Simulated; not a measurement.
# In2P8, r2SCAN: a self-consistent calculation at fixed positions

Program: an electronic-structure code (development build), plane waves with its own PAW datasets. The cell is a known structure type with other elements put in, then strained and with its atoms displaced. It was generated, and needn't be a real material.

## Input

Lengths are in Å, energies in eV and positions fractional. Keys for the starting density, mixing and convergence are left out.

```yaml
crystal:
  lattice:
    - [5.3243, 0.015843, 0.016931]
    - [0.015602, 5.256052, -0.022234]
    - [1.297569, -0.028579, 7.490099]
  atoms:
    - { symbol: In, position: [0.993353, 0.005301, 0.997239] }
    - { symbol: In, position: [0.996825, 0.507369, 0.512709] }
    - { symbol: P, position: [0.271345, 0.302835, 0.746215] }
    - { symbol: P, position: [0.750909, 0.803802, 0.767541] }
    - { symbol: P, position: [0.750076, 0.720325, 0.253932] }
    - { symbol: P, position: [0.273799, 0.215691, 0.250074] }
    - { symbol: P, position: [0.39737, 0.886307, 0.415455] }
    - { symbol: P, position: [0.599143, 0.404505, 0.101974] }
    - { symbol: P, position: [0.606544, 0.110283, 0.57475] }
    - { symbol: P, position: [0.413089, 0.61157, 0.905357] }
kpoints:
  mp_grid: { grid: [4, 4, 3], shift: [0.0, 0.5, 0.5] }
magnetization:
  spin_polarized: false
scf:
  occupations: { method: fermi_dirac }
  lower_state_search: "off"
hamiltonian:
  pseudopotentials: { kind: paw }
  xc: r2scan
basis:
  ecutwfc: 500
```

## Result

- Free energy: -17296.6883 eV per cell, -1729.6688 eV per atom (its zero depends on the PAW datasets)
- Energy extrapolated to zero smearing: -17296.6223 eV per cell
- Valence electrons: 66
- k-points at the start of the run: 24
- Spin: not polarised

Electrons near each atom are the smooth valence density's integral over a sphere (radii in Å: In 1.40, P 1.39). The spheres may overlap, only waves up to 11 Å⁻¹ are summed, and the values aren't ionic charges.

| Atom | Electrons |
|---|---|
| In 1 | 11.44 |
| In 2 | 11.42 |
| P 3 | 4.65 |
| P 4 | 4.67 |
| P 5 | 4.67 |
| P 6 | 4.66 |
| P 7 | 4.79 |
| P 8 | 4.83 |
| P 9 | 4.72 |
| P 10 | 4.80 |

Long-wave Fourier components of the smooth valence density, as its integral over the cell times exp(-iG·r), in electrons:

| h k l | d, Å | Re | Im |
|---|---|---|---|
| 0 0 1 | 7.486 | -0.22 | 0.71 |
| 0 1 0 | 5.256 | -0.11 | 0.47 |
| 1 0 0 | 5.243 | 8.68 | 1.01 |
| 1 0 1 | 4.695 | 0.31 | 1.79 |
| 0 1 -1 | 4.319 | 11.9 | 0.39 |
| 0 1 1 | 4.284 | 11.4 | -0.80 |
| 1 0 -1 | 3.982 | -0.04 | -0.60 |
| 0 0 2 | 3.743 | 11.9 | -0.43 |
| 1 1 0 | 3.726 | -5.80 | 1.23 |
| 1 -1 0 | 3.698 | 6.35 | 0.16 |
| 1 1 1 | 3.504 | 17.0 | -0.77 |
| 1 -1 1 | 3.499 | 17.5 | 0.78 |
| 1 0 2 | 3.333 | 17.6 | -0.55 |
| 1 1 -1 | 3.189 | 23.4 | -0.17 |

This state isn't known to be the ground state.
